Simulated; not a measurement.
# TeNa2, a composed functional: a self-consistent calculation at fixed positions

Program: an electronic-structure code (development build), plane waves with its own PAW datasets. The cell matches entry 1010877 of the Crystallography Open Database, at 1.043 times its volume per atom.

## Input

Lengths are in Å, energies in eV and positions fractional. Keys for the starting density, mixing and convergence are left out.

```yaml
crystal:
  lattice:
    - [0.0, 3.708173, 3.708173]
    - [3.708173, 0.0, 3.708173]
    - [3.708173, 3.708173, 0.0]
  atoms:
    - { symbol: Te, position: [0.0, 0.0, 0.0] }
    - { symbol: Na, position: [0.25, 0.25, 0.25] }
    - { symbol: Na, position: [0.75, 0.75, 0.75] }
kpoints:
  mp_grid: { grid: [4, 4, 4], shift: [0.0, 0.0, 0.0] }
magnetization:
  spin_polarized: false
scf:
  occupations: { method: fermi_dirac }
  lower_state_search: "off"
hamiltonian:
  pseudopotentials: { kind: paw }
  xc: { exchange: r2scan, correlation: pbe }
basis:
  ecutwfc: 500
```

## Result

- Free energy: -9975.1872 eV per cell, -3325.0624 eV per atom (its zero depends on the PAW datasets)
- Energy extrapolated to zero smearing: -9975.1872 eV per cell
- Valence electrons: 34
- k-points at the start of the run: 8
- Spin: not polarised

Electrons near each atom are the smooth valence density's integral over a sphere (radii in Å: Te 1.40, Na 1.40). The spheres may overlap, only waves up to 11 Å⁻¹ are summed, and the values aren't ionic charges.

| Atom | Electrons |
|---|---|
| Te 1 | 14.18 |
| Na 2 | 8.19 |
| Na 3 | 8.19 |

Long-wave Fourier components of the smooth valence density, as its integral over the cell times exp(-iG·r), in electrons:

| h k l | d, Å | Re | Im |
|---|---|---|---|
| 0 0 1 | 4.282 | 12.2 | 0.00 |
| 0 1 0 | 4.282 | 12.2 | 0.00 |
| 1 0 0 | 4.282 | 12.2 | 0.00 |
| 1 1 1 | 4.282 | 12.2 | 0.00 |
| 0 1 1 | 3.708 | -3.17 | 0.00 |
| 1 0 1 | 3.708 | -3.17 | 0.00 |
| 1 1 0 | 3.708 | -3.17 | 0.00 |
| 0 1 -1 | 2.622 | 20.7 | 0.00 |
| 1 0 -1 | 2.622 | 20.7 | 0.00 |
| 1 1 2 | 2.622 | 20.7 | 0.00 |
| 1 2 1 | 2.622 | 20.7 | 0.00 |
| 1 -1 0 | 2.622 | 20.7 | 0.00 |
| 2 1 1 | 2.622 | 20.7 | 0.00 |
| 0 1 2 | 2.236 | 6.76 | 0.00 |

This state isn't known to be the ground state.
